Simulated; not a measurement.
# In3Tb3Ag3, r2SCAN: a self-consistent calculation at fixed positions

Program: an electronic-structure code (development build), plane waves with its own PAW datasets. The cell is a known structure type with other elements put in, then strained and with its atoms displaced. It was generated, and needn't be a real material.

## Input

Lengths are in Å, energies in eV and positions fractional. Keys for the starting density, mixing and convergence are left out.

```yaml
crystal:
  lattice:
    - [3.80083, 6.743508, -0.298062]
    - [-3.760327, 6.720124, 0.027434]
    - [-0.167213, -0.080267, 4.020615]
  atoms:
    - { symbol: In, position: [0.254569, 0.732031, 0.017716] }
    - { symbol: In, position: [0.728711, 0.015549, 0.006849] }
    - { symbol: In, position: [0.005748, 0.236505, 0.00223] }
    - { symbol: Tb, position: [0.585762, 0.399943, 0.456903] }
    - { symbol: Tb, position: [0.403865, 0.9883, 0.500557] }
    - { symbol: Tb, position: [0.00493, 0.585116, 0.531097] }
    - { symbol: Ag, position: [0.016588, 0.983925, 0.459396] }
    - { symbol: Ag, position: [0.338799, 0.335516, 0.993221] }
    - { symbol: Ag, position: [0.66805, 0.671191, 0.998712] }
kpoints:
  mp_grid: { grid: [3, 3, 5], shift: [0.0, 0.0, 0.5] }
magnetization:
  spin_polarized: false
scf:
  occupations: { method: fermi_dirac }
  lower_state_search: standard
hamiltonian:
  pseudopotentials: { kind: paw }
  xc: r2scan
basis:
  ecutwfc: 500
```

## Result

- Free energy: -69504.7254 eV per cell, -7722.7473 eV per atom (its zero depends on the PAW datasets)
- Energy extrapolated to zero smearing: -69504.4811 eV per cell
- Valence electrons: 153
- k-points at the start of the run: 23
- Spin: not polarised

Electrons near each atom are the smooth valence density's integral over a sphere (radii in Å: In 1.40, Tb 1.40, Ag 1.40). The spheres may overlap, only waves up to 11 Å⁻¹ are summed, and the values aren't ionic charges.

| Atom | Electrons |
|---|---|
| In 1 | 11.65 |
| In 2 | 11.60 |
| In 3 | 11.58 |
| Tb 4 | 16.82 |
| Tb 5 | 16.80 |
| Tb 6 | 16.79 |
| Ag 7 | 18.34 |
| Ag 8 | 18.31 |
| Ag 9 | 18.21 |

Long-wave Fourier components of the smooth valence density, as its integral over the cell times exp(-iG·r), in electrons:

| h k l | d, Å | Re | Im |
|---|---|---|---|
| 1 1 0 | 6.728 | 1.21 | 1.62 |
| 1 0 0 | 6.588 | -2.34 | -3.36 |
| 0 1 0 | 6.568 | -0.07 | 0.88 |
| 0 0 1 | 4.007 | 2.48 | -5.58 |
| 2 1 0 | 3.861 | 15.8 | 3.31 |
| 1 2 0 | 3.849 | 19.5 | -14.0 |
| 1 -1 0 | 3.771 | 15.2 | -9.62 |
| 1 0 -1 | 3.575 | -13.3 | 1.22 |
| 0 1 1 | 3.506 | -12.7 | -5.52 |
| 1 1 -1 | 3.505 | -9.29 | 11.9 |
| 1 1 1 | 3.384 | -11.4 | -8.74 |
| 2 2 0 | 3.364 | 11.7 | 4.24 |
| 0 1 -1 | 3.341 | -9.03 | 1.37 |
| 2 0 0 | 3.294 | 14.9 | -4.63 |

This state isn't known to be the ground state.
